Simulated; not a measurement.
# Ag4Ge4Er4, PBE: a self-consistent calculation at fixed positions

Program: an electronic-structure code (development build), plane waves with its own PAW datasets. The cell is a known structure type with other elements put in, then strained and with its atoms displaced. It was generated, and needn't be a real material.

## Input

Lengths are in Å, energies in eV and positions fractional. Keys for the starting density, mixing and convergence are left out.

```yaml
crystal:
  lattice:
    - [7.053051, -0.079606, -0.071934]
    - [-0.046527, 4.131651, 0.030062]
    - [-0.083396, 0.05963, 8.628241]
  atoms:
    - { symbol: Ag, position: [0.141411, 0.248198, 0.06496] }
    - { symbol: Ag, position: [0.359194, 0.766456, 0.55788] }
    - { symbol: Ag, position: [0.643734, 0.243034, 0.453738] }
    - { symbol: Ag, position: [0.855423, 0.762122, 0.947471] }
    - { symbol: Ge, position: [0.258917, 0.252725, 0.373983] }
    - { symbol: Ge, position: [0.217111, 0.742308, 0.875932] }
    - { symbol: Ge, position: [0.762244, 0.265893, 0.119852] }
    - { symbol: Ge, position: [0.744481, 0.743163, 0.621989] }
    - { symbol: Er, position: [0.021338, 0.268062, 0.67367] }
    - { symbol: Er, position: [0.470892, 0.75757, 0.181252] }
    - { symbol: Er, position: [0.528802, 0.273815, 0.823708] }
    - { symbol: Er, position: [0.970426, 0.723322, 0.317473] }
kpoints:
  mp_grid: { grid: [3, 4, 2], shift: [0.0, 0.5, 0.5] }
magnetization:
  spin_polarized: false
scf:
  occupations: { method: fermi_dirac }
  lower_state_search: "off"
hamiltonian:
  pseudopotentials: { kind: paw }
  xc: pbe
basis:
  ecutwfc: 420
```

## Result

- Free energy: -95892.6010 eV per cell, -7991.0501 eV per atom (its zero depends on the PAW datasets)
- Energy extrapolated to zero smearing: -95891.4552 eV per cell
- Valence electrons: 220
- k-points at the start of the run: 12
- Spin: not polarised

Electrons near each atom are the smooth valence density's integral over a sphere (radii in Å: Ag 1.40, Ge 1.40, Er 1.40). The spheres may overlap, only waves up to 11 Å⁻¹ are summed, and the values aren't ionic charges.

| Atom | Electrons |
|---|---|
| Ag 1 | 18.16 |
| Ag 2 | 18.12 |
| Ag 3 | 18.16 |
| Ag 4 | 18.19 |
| Ge 5 | 13.04 |
| Ge 6 | 13.02 |
| Ge 7 | 13.06 |
| Ge 8 | 13.07 |
| Er 9 | 20.02 |
| Er 10 | 19.99 |
| Er 11 | 19.98 |
| Er 12 | 20.01 |

Long-wave Fourier components of the smooth valence density, as its integral over the cell times exp(-iG·r), in electrons:

| h k l | d, Å | Re | Im |
|---|---|---|---|
| 0 0 1 | 8.626 | -0.44 | -0.84 |
| 1 0 0 | 7.051 | 2.50 | 1.65 |
| 1 0 -1 | 5.512 | 12.0 | 0.42 |
| 1 0 1 | 5.407 | 7.54 | -0.33 |
| 0 0 2 | 4.313 | 4.74 | -4.08 |
| 0 1 0 | 4.131 | -5.40 | -0.04 |
| 0 1 1 | 3.746 | 8.42 | -0.36 |
| 1 0 -2 | 3.712 | -6.53 | 3.69 |
| 0 1 -1 | 3.706 | -8.94 | 2.11 |
| 1 0 2 | 3.648 | 4.89 | 2.26 |
| 1 -1 0 | 3.599 | -3.91 | -2.37 |
| 1 1 0 | 3.530 | -3.19 | -0.78 |
| 2 0 0 | 3.525 | 6.69 | -0.56 |
| 1 -1 -1 | 3.348 | 9.01 | -2.22 |

This state isn't known to be the ground state.
